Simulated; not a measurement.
# Ge2Au2Yb, PBE: a self-consistent calculation at fixed positions

Program: an electronic-structure code (development build), plane waves with its own PAW datasets. The cell is disordered. It was generated, and needn't be a real material.

## Input

Lengths are in Å, energies in eV and positions fractional. Keys for the starting density, mixing and convergence are left out.

```yaml
crystal:
  lattice:
    - [4.848363, 0.456648, 0.779895]
    - [0.385378, 4.781279, 0.707384]
    - [0.006962, -1.167984, 4.325652]
  atoms:
    - { symbol: Ge, position: [0.42358, 0.417457, 0.882901] }
    - { symbol: Ge, position: [0.364824, 0.92272, 0.785594] }
    - { symbol: Au, position: [0.871658, 0.068608, 0.727066] }
    - { symbol: Au, position: [0.044462, 0.510252, 0.596147] }
    - { symbol: Yb, position: [0.701875, 0.764376, 0.208844] }
kpoints:
  mp_grid: { grid: [4, 4, 4], shift: [0.0, 0.0, 0.5] }
magnetization:
  spin_polarized: false
scf:
  occupations: { method: fermi_dirac }
  lower_state_search: "off"
hamiltonian:
  pseudopotentials: { kind: paw }
  xc: pbe
basis:
  ecutwfc: 420
```

## Result

- Free energy: -48682.9744 eV per cell, -9736.5949 eV per atom (its zero depends on the PAW datasets)
- Energy extrapolated to zero smearing: -48682.9062 eV per cell
- Valence electrons: 90
- k-points at the start of the run: 32
- Spin: not polarised

Electrons near each atom are the smooth valence density's integral over a sphere (radii in Å: Ge 1.40, Au 1.40, Yb 1.40). The spheres may overlap, only waves up to 11 Å⁻¹ are summed, and the values aren't ionic charges.

| Atom | Electrons |
|---|---|
| Ge 1 | 13.25 |
| Ge 2 | 13.25 |
| Au 3 | 18.18 |
| Au 4 | 18.05 |
| Yb 5 | 22.20 |

Long-wave Fourier components of the smooth valence density, as its integral over the cell times exp(-iG·r), in electrons:

| h k l | d, Å | Re | Im |
|---|---|---|---|
| 1 0 0 | 4.780 | 1.32 | 11.8 |
| 0 1 0 | 4.708 | 0.61 | 14.2 |
| 0 0 1 | 4.396 | 1.61 | 23.3 |
| 1 1 0 | 3.776 | -14.9 | 4.34 |
| 1 0 1 | 3.522 | -1.66 | 9.07 |
| 0 1 -1 | 3.474 | -15.9 | -3.87 |
| 1 -1 0 | 3.048 | 8.32 | 16.3 |
| 1 0 -1 | 3.010 | -38.2 | -6.64 |
| 0 1 1 | 3.003 | 23.1 | 6.85 |
| 1 1 1 | 2.874 | 0.65 | 19.9 |
| 1 1 -1 | 2.854 | 12.3 | -21.3 |
| 1 -1 1 | 2.768 | 14.6 | -21.5 |
| 2 0 0 | 2.390 | -0.48 | 11.4 |
| 0 2 0 | 2.354 | 9.86 | 8.42 |

This state isn't known to be the ground state.
